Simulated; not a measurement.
# N2CoLi, r2SCAN with spin-orbit coupling: a self-consistent calculation at fixed positions

Program: an electronic-structure code (development build), plane waves with its own PAW datasets. The cell is a known structure type with other elements put in, then strained and with its atoms displaced. It was generated, and needn't be a real material.

## Input

Lengths are in Å, energies in eV and positions fractional. Keys for the starting density, mixing and convergence are left out.

```yaml
crystal:
  lattice:
    - [1.389546, 2.409185, -0.088191]
    - [-1.427464, 2.431078, -0.046206]
    - [-0.057225, -1.742543, 4.658099]
  atoms:
    - { symbol: "N", position: [0.212143, 0.226798, 0.657716] }
    - { symbol: "N", position: [0.746302, 0.77781, 0.32177] }
    - { symbol: Co, position: [0.97889, 0.015114, 0.999018], spin: 3, spin_axis: [0.49937, 0.86581, -0.03169] }
    - { symbol: Li, position: [0.5131, 0.505807, 0.490925] }
kpoints:
  mp_grid: { grid: [7, 7, 4], shift: [0.5, 0.0, 0.0] }
magnetization:
  noncollinear: true
  spin_orbit: true
scf:
  occupations: { method: cold, width: 0.0709 }
hamiltonian:
  pseudopotentials: { kind: paw_fr }
  xc: r2scan
basis:
  ecutwfc: 500
```

## Result

- Free energy: -6100.0747 eV per cell, -1525.0187 eV per atom (its zero depends on the PAW datasets)
- Energy extrapolated to zero smearing: -6100.0748 eV per cell
- Valence electrons: 30
- k-points at the start of the run: 196
- Spin: spinor wavefunctions
- Total spin moment of the cell: about (0.8, 1.4, -0.1) μB

Electrons near each atom are the smooth valence density's integral over a sphere (radii in Å: N 1.02, Co 1.39, Li 1.40). The spheres may overlap, only waves up to 11 Å⁻¹ are summed, and the values aren't ionic charges. The spin moments are the program's own, under a smooth weight round each atom that overlaps its neighbours', so an atom can show some of a neighbour's spin and they needn't add up to the total.

| Atom | Electrons | Spin moment (x, y, z), μB |
|---|---|---|
| N 1 | 4.65 | -0.06, -0.10, 0.00 |
| N 2 | 4.68 | -0.05, -0.09, 0.00 |
| Co 3 | 16.49 | 0.97, 1.68, -0.06 |
| Li 4 | 6.32 | -0.04, -0.07, 0.00 |

Long-wave Fourier components of the smooth valence density, as its integral over the cell times exp(-iG·r), in electrons:

| h k l | d, Å | Re | Im |
|---|---|---|---|
| 0 0 1 | 4.606 | 8.05 | -0.32 |
| 0 1 0 | 2.413 | 10.1 | -0.99 |
| 1 1 -1 | 2.404 | 10.6 | 0.73 |
| 1 0 0 | 2.358 | 9.60 | 1.67 |
| 1 0 -1 | 2.320 | 7.64 | 0.80 |
| 0 1 -1 | 2.311 | 7.58 | -0.87 |
| 0 0 2 | 2.303 | 9.71 | -0.02 |
| 1 1 0 | 2.243 | 7.42 | -0.36 |
| 1 1 -2 | 2.035 | 14.1 | -0.15 |
| 0 1 1 | 1.998 | 14.1 | -0.67 |
| 1 0 1 | 1.931 | 13.6 | 1.82 |
| 1 0 -2 | 1.870 | 10.3 | 1.38 |
| 0 1 -2 | 1.835 | 9.98 | -1.11 |
| 1 1 1 | 1.771 | 9.35 | 0.87 |

This state isn't known to be the ground state.
